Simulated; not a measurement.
# Mo4Si4, BLYP: a self-consistent calculation at fixed positions

Program: an electronic-structure code (development build), plane waves with its own PAW datasets. The cell is a known structure type with other elements put in, at an estimated volume. It was generated, and needn't be a real material.

## Input

Lengths are in Å, energies in eV and positions fractional. Keys for the starting density, mixing and convergence are left out.

```yaml
crystal:
  lattice:
    - [5.92260657, 0.0, 0.0]
    - [0.0, 5.58613975, 0.0]
    - [0.0, 0.0, 3.59729453]
  atoms:
    - { symbol: Mo, position: [0.195, 0.01, 0.25] }
    - { symbol: Mo, position: [0.805, 0.99, 0.75] }
    - { symbol: Mo, position: [0.695, 0.49, 0.75] }
    - { symbol: Mo, position: [0.305, 0.51, 0.25] }
    - { symbol: Si, position: [0.59, 0.195, 0.25] }
    - { symbol: Si, position: [0.41, 0.805, 0.75] }
    - { symbol: Si, position: [0.09, 0.305, 0.75] }
    - { symbol: Si, position: [0.91, 0.695, 0.25] }
kpoints:
  mp_grid: { grid: [3, 3, 5], shift: [0.5, 0.5, 0.5] }
magnetization:
  spin_polarized: false
scf:
  occupations: { method: fermi_dirac, width: 0.0506 }
  lower_state_search: "off"
hamiltonian:
  pseudopotentials: { kind: paw }
  xc: blyp
basis:
  ecutwfc: 420
```

## Result

- Free energy: -22432.6289 eV per cell, -2804.0786 eV per atom (its zero depends on the PAW datasets)
- Energy extrapolated to zero smearing: -22432.6116 eV per cell
- Valence electrons: 72
- k-points at the start of the run: 12
- Spin: not polarised

Electrons near each atom are the smooth valence density's integral over a sphere (radii in Å: Mo 1.40, Si 1.40). The spheres may overlap, only waves up to 11 Å⁻¹ are summed, and the values aren't ionic charges.

| Atom | Electrons |
|---|---|
| Mo 1 | 13.02 |
| Mo 2 | 13.02 |
| Mo 3 | 13.02 |
| Mo 4 | 13.02 |
| Si 5 | 3.96 |
| Si 6 | 3.96 |
| Si 7 | 3.96 |
| Si 8 | 3.96 |

Long-wave Fourier components of the smooth valence density, as its integral over the cell times exp(-iG·r), in electrons:

| h k l | d, Å | Re | Im |
|---|---|---|---|
| 1 1 0 | 4.064 | 11.2 | 0.00 |
| 1 -1 0 | 4.064 | 11.2 | 0.00 |
| 1 0 1 | 3.075 | -27.4 | 0.00 |
| 1 0 -1 | 3.075 | 27.4 | 0.00 |
| 2 0 0 | 2.961 | -21.7 | 0.00 |
| 0 2 0 | 2.793 | 25.3 | 0.00 |
| 1 1 1 | 2.694 | 1.99 | 0.00 |
| 1 1 -1 | 2.694 | -1.99 | 0.00 |
| 1 -1 1 | 2.694 | -1.99 | 0.00 |
| 1 -1 -1 | 2.694 | 1.99 | 0.00 |
| 2 1 0 | 2.616 | -3.43 | 0.00 |
| 2 -1 0 | 2.616 | 3.43 | 0.00 |
| 1 2 0 | 2.526 | -2.08 | 0.00 |
| 1 -2 0 | 2.526 | 2.08 | 0.00 |

This state isn't known to be the ground state.
